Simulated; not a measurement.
# La4Ge4, r2SCAN: a self-consistent calculation at fixed positions

Program: an electronic-structure code (development build), plane waves with its own PAW datasets. The cell is a known structure type with other elements put in, at an estimated volume. It was generated, and needn't be a real material.

## Input

Lengths are in Å, energies in eV and positions fractional. Keys for the starting density, mixing and convergence are left out.

```yaml
crystal:
  lattice:
    - [7.375152, 0.0, 0.0]
    - [0.0, 6.81309, 0.0]
    - [0.0, 0.0, 4.101758]
  atoms:
    - { symbol: La, position: [0.166, 0.005, 0.25] }
    - { symbol: La, position: [0.834, 0.995, 0.75] }
    - { symbol: La, position: [0.666, 0.495, 0.75] }
    - { symbol: La, position: [0.334, 0.505, 0.25] }
    - { symbol: Ge, position: [0.575, 0.19, 0.25] }
    - { symbol: Ge, position: [0.425, 0.81, 0.75] }
    - { symbol: Ge, position: [0.075, 0.31, 0.75] }
    - { symbol: Ge, position: [0.925, 0.69, 0.25] }
kpoints:
  mp_grid: { grid: [3, 3, 5], shift: [0.0, 0.5, 0.5] }
magnetization:
  spin_polarized: false
scf:
  occupations: { method: fermi_dirac }
  lower_state_search: "off"
hamiltonian:
  pseudopotentials: { kind: paw }
  xc: r2scan
basis:
  ecutwfc: 500
```

## Result

- Free energy: -42271.3230 eV per cell, -5283.9154 eV per atom (its zero depends on the PAW datasets)
- Energy extrapolated to zero smearing: -42271.1828 eV per cell
- Valence electrons: 100
- k-points at the start of the run: 12
- Spin: not polarised

Electrons near each atom are the smooth valence density's integral over a sphere (radii in Å: La 1.40, Ge 1.40). The spheres may overlap, only waves up to 11 Å⁻¹ are summed, and the values aren't ionic charges.

| Atom | Electrons |
|---|---|
| La 1 | 8.41 |
| La 2 | 8.41 |
| La 3 | 8.41 |
| La 4 | 8.41 |
| Ge 5 | 13.06 |
| Ge 6 | 13.06 |
| Ge 7 | 13.06 |
| Ge 8 | 13.06 |

Long-wave Fourier components of the smooth valence density, as its integral over the cell times exp(-iG·r), in electrons:

| h k l | d, Å | Re | Im |
|---|---|---|---|
| 1 1 0 | 5.005 | -1.14 | 0.00 |
| 1 -1 0 | 5.005 | -1.14 | 0.00 |
| 2 0 0 | 3.688 | 14.8 | 0.00 |
| 1 0 1 | 3.585 | 1.51 | 0.00 |
| 1 0 -1 | 3.585 | -1.51 | 0.00 |
| 0 2 0 | 3.406 | -11.2 | 0.00 |
| 2 1 0 | 3.243 | -31.0 | 0.00 |
| 2 -1 0 | 3.243 | 31.0 | 0.00 |
| 1 1 1 | 3.172 | 33.1 | 0.00 |
| 1 1 -1 | 3.172 | -33.1 | 0.00 |
| 1 -1 1 | 3.172 | -33.1 | 0.00 |
| 1 -1 -1 | 3.172 | 33.1 | 0.00 |
| 1 2 0 | 3.093 | 11.4 | 0.00 |
| 1 -2 0 | 3.093 | -11.4 | 0.00 |

This state isn't known to be the ground state.
